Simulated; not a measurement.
# LaBi, PBE: a self-consistent calculation at fixed positions

Program: an electronic-structure code (development build), plane waves with its own PAW datasets. The cell is a slab in vacuum. It was generated, and needn't be a real material.

## Input

Lengths are in Å, energies in eV and positions fractional. Keys for the starting density, mixing and convergence are left out.

```yaml
crystal:
  lattice:
    - [4.63073, 0.0, 0.0]
    - [-0.012763, 4.630766, 0.0]
    - [0.0, 0.0, 17.06907402]
  atoms:
    - { symbol: La, position: [0.73679, 0.24342, 0.49797663] }
    - { symbol: Bi, position: [0.215273, 0.764955, 0.50202337] }
kpoints:
  mp_grid: { grid: [4, 4, 1], shift: [0.0, 0.0, 0.0] }
magnetization:
  spin_polarized: false
scf:
  occupations: { method: methfessel_paxton, width: 0.0124 }
  lower_state_search: "off"
hamiltonian:
  pseudopotentials: { kind: paw }
  xc: pbe
efield:
  axis: 3
  dipole_correction: true
  amplitude: 0.228
basis:
  ecutwfc: 420
```

## Result

- Free energy: -18647.2517 eV per cell, -9323.6259 eV per atom (its zero depends on the PAW datasets)
- Energy extrapolated to zero smearing: -18647.2517 eV per cell
- Valence electrons: 26
- k-points at the start of the run: 10
- Spin: not polarised

Electrons near each atom are the smooth valence density's integral over a sphere (radii in Å: La 1.40, Bi 1.40). The spheres may overlap, only waves up to 11 Å⁻¹ are summed, and the values aren't ionic charges.

| Atom | Electrons |
|---|---|
| La 1 | 8.14 |
| Bi 2 | 12.99 |

Long-wave Fourier components of the smooth valence density, as its integral over the cell times exp(-iG·r), in electrons:

| h k l | d, Å | Re | Im |
|---|---|---|---|
| 0 0 1 | 17.069 | -25.3 | 0.02 |
| 0 0 2 | 8.534 | 23.2 | -0.07 |
| 0 0 3 | 5.690 | -20.4 | 0.13 |
| 0 1 0 | 4.631 | 1.36 | 4.79 |
| 1 0 0 | 4.631 | 1.94 | -4.59 |
| 0 1 1 | 4.469 | -1.54 | -4.68 |
| 0 1 -1 | 4.469 | -1.12 | -4.70 |
| 1 0 1 | 4.469 | -1.69 | 4.53 |
| 1 0 -1 | 4.469 | -2.11 | 4.46 |
| 0 0 4 | 4.267 | 17.3 | -0.20 |
| 0 1 2 | 4.070 | 1.64 | 4.41 |
| 0 1 -2 | 4.070 | 0.84 | 4.44 |
| 1 0 2 | 4.070 | 1.39 | -4.30 |
| 1 0 -2 | 4.070 | 2.17 | -4.17 |

This state isn't known to be the ground state.
